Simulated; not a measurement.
# Mn4Au2, PBE: a self-consistent calculation at fixed positions

Program: an electronic-structure code (development build), plane waves with its own PAW datasets. The cell is strained, with displaced atoms. It was generated, and needn't be a real material.

## Input

Lengths are in Å, energies in eV and positions fractional. Keys for the starting density, mixing and convergence are left out.

```yaml
crystal:
  lattice:
    - [-1.773666, 1.623032, 4.446433]
    - [3.455458, 0.0152, -0.041731]
    - [0.0304, 6.723726, -0.078415]
  atoms:
    - { symbol: Mn, position: [0.638776, 0.312453, 0.869418] }
    - { symbol: Mn, position: [0.640187, 0.422983, 0.396265] }
    - { symbol: Mn, position: [0.317626, 0.640489, 0.713132] }
    - { symbol: Mn, position: [0.275104, 0.556255, 0.165207] }
    - { symbol: Au, position: [0.968905, 0.896043, 0.998288] }
    - { symbol: Au, position: [0.965821, 0.930828, 0.50947] }
kpoints:
  mp_grid: { grid: [4, 6, 3], shift: [0.0, 0.5, 0.0] }
magnetization:
  spin_polarized: false
scf:
  occupations: { method: fermi_dirac }
  lower_state_search: "off"
hamiltonian:
  pseudopotentials: { kind: paw }
  xc: pbe
basis:
  ecutwfc: 420
```

## Result

- Free energy: -41887.2225 eV per cell, -6981.2038 eV per atom (its zero depends on the PAW datasets)
- Energy extrapolated to zero smearing: -41886.9674 eV per cell
- Valence electrons: 98
- k-points at the start of the run: 36
- Spin: not polarised

Electrons near each atom are the smooth valence density's integral over a sphere (radii in Å: Mn 1.40, Au 1.40). The spheres may overlap, only waves up to 11 Å⁻¹ are summed, and the values aren't ionic charges.

| Atom | Electrons |
|---|---|
| Mn 1 | 14.27 |
| Mn 2 | 14.38 |
| Mn 3 | 14.24 |
| Mn 4 | 14.13 |
| Au 5 | 17.92 |
| Au 6 | 17.91 |

Long-wave Fourier components of the smooth valence density, as its integral over the cell times exp(-iG·r), in electrons:

| h k l | d, Å | Re | Im |
|---|---|---|---|
| 0 0 1 | 6.335 | 2.29 | 4.42 |
| 1 0 0 | 4.443 | 6.34 | 1.61 |
| 1 0 1 | 4.395 | 0.18 | -8.40 |
| 1 -1 0 | 3.246 | 13.7 | -8.11 |
| 0 1 0 | 3.194 | -9.66 | 9.81 |
| 1 0 -1 | 3.172 | 1.71 | -1.41 |
| 0 0 2 | 3.168 | 11.8 | 5.66 |
| 1 0 2 | 3.120 | -2.24 | 9.20 |
| 1 -1 1 | 3.023 | -5.36 | -4.56 |
| 0 1 1 | 3.022 | -1.13 | 4.82 |
| 1 -1 -1 | 2.772 | -6.00 | 8.54 |
| 0 1 -1 | 2.708 | 0.82 | -5.54 |
| 0 1 2 | 2.419 | 41.0 | -0.59 |
| 1 -1 2 | 2.399 | 49.2 | -19.0 |

This state isn't known to be the ground state.
